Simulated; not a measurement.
# Eu2Ge2Se8Zn2, PBE: a self-consistent calculation at fixed positions

Program: an electronic-structure code (development build), plane waves with its own PAW datasets. The cell is a known structure type with other elements put in, at an estimated volume. It was generated, and needn't be a real material.

## Input

Lengths are in Å, energies in eV and positions fractional. Keys for the starting density, mixing and convergence are left out.

```yaml
crystal:
  lattice:
    - [-10.616146, 0.0, 0.0]
    - [0.0, -5.246366, 3.294683]
    - [0.0, 5.246366, 3.294683]
  atoms:
    - { symbol: Eu, position: [0.5, 0.64195, 0.64195] }
    - { symbol: Eu, position: [0.0, 0.64195, 0.64195] }
    - { symbol: Ge, position: [0.25, 0.93498, 0.37542] }
    - { symbol: Ge, position: [0.75, 0.37542, 0.93498] }
    - { symbol: Se, position: [0.25, 0.33542, 0.46238] }
    - { symbol: Se, position: [0.75, 0.46238, 0.33542] }
    - { symbol: Se, position: [0.42509, 0.71081, 0.17155] }
    - { symbol: Se, position: [0.57491, 0.17155, 0.71081] }
    - { symbol: Se, position: [0.07491, 0.71081, 0.17155] }
    - { symbol: Se, position: [0.92509, 0.17155, 0.71081] }
    - { symbol: Se, position: [0.75, 0.75185, 0.92877] }
    - { symbol: Se, position: [0.25, 0.92877, 0.75185] }
    - { symbol: Zn, position: [0.25, 0.3709, 0.03446] }
    - { symbol: Zn, position: [0.75, 0.03446, 0.3709] }
kpoints:
  mp_grid: { grid: [2, 3, 3], shift: [0.5, 0.5, 0.5] }
magnetization:
  spin_polarized: false
scf:
  occupations: { method: gaussian, width: 0.0128 }
  lower_state_search: "off"
hamiltonian:
  pseudopotentials: { kind: paw }
  xc: pbe
basis:
  ecutwfc: 420
```

## Result

- Free energy: -76510.7867 eV per cell, -5465.0562 eV per atom (its zero depends on the PAW datasets)
- Energy extrapolated to zero smearing: -76510.7819 eV per cell
- Valence electrons: 214
- k-points at the start of the run: 4
- Spin: not polarised

Electrons near each atom are the smooth valence density's integral over a sphere (radii in Å: Eu 1.40, Ge 1.40, Se 1.40, Zn 1.40). The spheres may overlap, only waves up to 11 Å⁻¹ are summed, and the values aren't ionic charges.

| Atom | Electrons |
|---|---|
| Eu 1 | 14.71 |
| Eu 2 | 14.71 |
| Ge 3 | 13.28 |
| Ge 4 | 13.28 |
| Se 5 | 15.09 |
| Se 6 | 15.09 |
| Se 7 | 15.07 |
| Se 8 | 15.07 |
| Se 9 | 15.07 |
| Se 10 | 15.07 |
| Se 11 | 15.11 |
| Se 12 | 15.11 |
| Zn 13 | 11.04 |
| Zn 14 | 11.04 |

Long-wave Fourier components of the smooth valence density, as its integral over the cell times exp(-iG·r), in electrons:

| h k l | d, Å | Re | Im |
|---|---|---|---|
| 0 0 1 | 5.580 | -13.4 | 15.2 |
| 0 1 0 | 5.580 | -13.4 | 15.2 |
| 2 0 0 | 5.308 | -40.7 | 0.00 |
| 0 1 -1 | 5.246 | -28.3 | 0.00 |
| 1 0 1 | 4.939 | -14.5 | 11.7 |
| 1 0 -1 | 4.939 | 14.5 | 11.7 |
| 1 1 0 | 4.939 | 14.5 | -11.7 |
| 1 -1 0 | 4.939 | -14.5 | -11.7 |
| 1 1 -1 | 4.703 | -7.64 | 0.00 |
| 1 -1 1 | 4.703 | 7.64 | 0.00 |
| 2 0 1 | 3.846 | -8.99 | 27.3 |
| 2 0 -1 | 3.846 | -8.99 | -27.3 |
| 2 1 0 | 3.846 | -8.99 | 27.3 |
| 2 -1 0 | 3.846 | -8.99 | -27.3 |

A later search on this cell and these settings reached a state 7.0 meV per atom lower, so the state above isn't the ground state.
